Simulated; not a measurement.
# Sr2Cu2O4, PBE +U: a self-consistent calculation at fixed positions

Program: an electronic-structure code (development build), plane waves with its own PAW datasets. The cell matches entry 2002258 of the Crystallography Open Database, at 1.007 times its volume per atom.

## Input

Lengths are in Å, energies in eV and positions fractional. Keys for the starting density, mixing and convergence are left out.

```yaml
crystal:
  lattice:
    - [1.78686635, 8.18299581, 0.0]
    - [1.78686635, -8.18299581, 0.0]
    - [0.0, 0.0, -3.93060475]
  atoms:
    - { symbol: Sr, position: [0.3314, 0.6686, 0.75] }
    - { symbol: Sr, position: [0.6686, 0.3314, 0.25] }
    - { symbol: Cu, position: [0.061, 0.939, 0.75] }
    - { symbol: Cu, position: [0.939, 0.061, 0.25] }
    - { symbol: O, position: [0.945, 0.055, 0.75] }
    - { symbol: O, position: [0.055, 0.945, 0.25] }
    - { symbol: O, position: [0.178, 0.822, 0.75] }
    - { symbol: O, position: [0.822, 0.178, 0.25] }
kpoints:
  mp_grid: { grid: [5, 5, 5], shift: [0.0, 0.0, 0.0] }
magnetization:
  spin_polarized: true
scf:
  occupations: { method: gaussian, width: 0.1482 }
hamiltonian:
  pseudopotentials: { kind: paw }
  xc: pbe
  hubbard:
    projectors: all-electron-ortho-atomic
    sites: [{ species: Cu, l: d, u_eff: 1.85 }]
basis:
  ecutwfc: 420
```

## Result

- Free energy: -22611.4661 eV per cell, -2826.4333 eV per atom (its zero depends on the PAW datasets)
- Energy extrapolated to zero smearing: -22611.4523 eV per cell
- Valence electrons: 82
- k-points at the start of the run: 27
- Spin: collinear, with every site's spin moment under 0.01 μB

Electrons near each atom are the smooth valence density's integral over a sphere (radii in Å: Sr 1.40, Cu 1.40, O 0.95). The spheres may overlap, only waves up to 11 Å⁻¹ are summed, and the values aren't ionic charges.

| Atom | Electrons |
|---|---|
| Sr 1 | 8.12 |
| Sr 2 | 8.12 |
| Cu 3 | 19.23 |
| Cu 4 | 19.23 |
| O 5 | 5.66 |
| O 6 | 5.66 |
| O 7 | 5.64 |
| O 8 | 5.64 |

Long-wave Fourier components of the smooth valence density, as its integral over the cell times exp(-iG·r), in electrons:

| h k l | d, Å | Re | Im |
|---|---|---|---|
| 1 -1 0 | 8.183 | 18.8 | 0.00 |
| 2 -2 0 | 4.091 | -5.11 | 0.00 |
| 1 -1 1 | 3.543 | 13.5 | 0.00 |
| 1 -1 -1 | 3.543 | -13.5 | 0.00 |
| 0 1 0 | 3.491 | 36.6 | 0.00 |
| 1 0 0 | 3.491 | 36.6 | 0.00 |
| 1 -2 0 | 2.989 | 16.7 | 0.00 |
| 2 -1 0 | 2.989 | 16.7 | 0.00 |
| 2 -2 1 | 2.834 | 18.9 | 0.00 |
| 2 -2 -1 | 2.834 | -18.9 | 0.00 |
| 3 -3 0 | 2.728 | -6.49 | 0.00 |
| 0 1 1 | 2.610 | -21.5 | 0.00 |
| 0 1 -1 | 2.610 | 21.5 | 0.00 |
| 1 0 1 | 2.610 | 21.5 | 0.00 |

This state isn't known to be the ground state.
